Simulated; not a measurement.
# Sr8Au7OsBi8, PBE: a self-consistent calculation at fixed positions

Program: an electronic-structure code (development build), plane waves with its own PAW datasets. The cell is a crystal's, with a point defect. It was generated, and needn't be a real material.

## Input

Lengths are in Å, energies in eV and positions fractional. Keys for the starting density, mixing and convergence are left out.

```yaml
crystal:
  lattice:
    - [7.17507, 4.181609, -0.067336]
    - [-5.12989, 8.963391, 0.089638]
    - [-0.101477, 0.035063, 8.756602]
  atoms:
    - { symbol: Sr, position: [0.159403, 0.240226, 0.246667] }
    - { symbol: Sr, position: [0.156849, 0.749045, 0.242423] }
    - { symbol: Sr, position: [0.671868, 0.003203, 0.232812] }
    - { symbol: Sr, position: [0.660888, 0.497504, 0.238914] }
    - { symbol: Sr, position: [0.320908, 0.504911, 0.734415] }
    - { symbol: Sr, position: [0.301159, 0.003073, 0.740056] }
    - { symbol: Sr, position: [0.838855, 0.25175, 0.740568] }
    - { symbol: Sr, position: [0.827378, 0.757507, 0.763466] }
    - { symbol: Au, position: [0.009174, 0.006219, 0.016089] }
    - { symbol: Au, position: [0.995834, 0.526903, 0.014711] }
    - { symbol: Au, position: [0.478692, 0.740073, 0.990052] }
    - { symbol: Au, position: [0.517224, 0.256618, 0.008279] }
    - { symbol: Au, position: [0.993064, 0.002021, 0.486243] }
    - { symbol: Au, position: [0.986627, 0.496762, 0.495419] }
    - { symbol: Os, position: [0.514394, 0.732184, 0.528245] }
    - { symbol: Au, position: [0.513109, 0.246934, 0.501753] }
    - { symbol: Bi, position: [0.167854, 0.228626, 0.753602] }
    - { symbol: Bi, position: [0.161364, 0.750239, 0.757125] }
    - { symbol: Bi, position: [0.651713, 0.992063, 0.751628] }
    - { symbol: Bi, position: [0.670255, 0.497953, 0.776382] }
    - { symbol: Bi, position: [0.324475, 0.516959, 0.266401] }
    - { symbol: Bi, position: [0.344291, 0.990963, 0.228407] }
    - { symbol: Bi, position: [0.820986, 0.250528, 0.243911] }
    - { symbol: Bi, position: [0.808156, 0.74596, 0.253333] }
kpoints:
  mp_grid: { grid: [2, 2, 2], shift: [0.0, 0.0, 0.5] }
magnetization:
  spin_polarized: false
scf:
  occupations: { method: fermi_dirac }
  lower_state_search: "off"
hamiltonian:
  pseudopotentials: { kind: paw }
  xc: pbe
basis:
  ecutwfc: 420
```

## Result

- Free energy: -230947.9475 eV per cell, -9622.8311 eV per atom (its zero depends on the PAW datasets)
- Energy extrapolated to zero smearing: -230947.6692 eV per cell
- Valence electrons: 349
- k-points at the start of the run: 4
- Spin: not polarised

Electrons near each atom are the smooth valence density's integral over a sphere (radii in Å: Sr 1.40, Au 1.40, Os 1.40, Bi 1.40). The spheres may overlap, only waves up to 11 Å⁻¹ are summed, and the values aren't ionic charges.

| Atom | Electrons |
|---|---|
| Sr 1 | 8.12 |
| Sr 2 | 8.21 |
| Sr 3 | 8.25 |
| Sr 4 | 8.22 |
| Sr 5 | 8.15 |
| Sr 6 | 8.31 |
| Sr 7 | 8.18 |
| Sr 8 | 8.22 |
| Au 9 | 17.67 |
| Au 10 | 17.66 |
| Au 11 | 17.63 |
| Au 12 | 17.65 |
| Au 13 | 17.66 |
| Au 14 | 17.64 |
| Os 15 | 14.24 |
| Au 16 | 17.63 |
| Bi 17 | 13.06 |
| Bi 18 | 12.99 |
| Bi 19 | 12.92 |
| Bi 20 | 12.91 |
| Bi 21 | 12.95 |
| Bi 22 | 12.97 |
| Bi 23 | 12.99 |
| Bi 24 | 12.96 |

Long-wave Fourier components of the smooth valence density, as its integral over the cell times exp(-iG·r), in electrons:

| h k l | d, Å | Re | Im |
|---|---|---|---|
| 0 1 0 | 10.326 | -0.60 | 1.42 |
| 0 0 1 | 8.755 | 8.00 | -2.50 |
| 1 0 0 | 8.304 | 2.68 | 4.66 |
| 0 1 1 | 6.738 | -1.41 | 7.57 |
| 0 1 -1 | 6.619 | 4.40 | 6.06 |
| 1 1 0 | 6.497 | 8.13 | -1.61 |
| 1 -1 0 | 6.446 | -1.92 | -6.98 |
| 1 0 -1 | 6.074 | -7.24 | 1.90 |
| 1 0 1 | 5.976 | -0.27 | -6.83 |
| 1 -1 -1 | 5.251 | -3.24 | -7.31 |
| 1 1 -1 | 5.221 | -1.63 | -2.54 |
| 1 1 1 | 5.214 | 8.78 | -6.49 |
| 0 2 0 | 5.163 | 2.68 | -14.8 |
| 1 -1 1 | 5.132 | -4.28 | -1.68 |

This state isn't known to be the ground state.
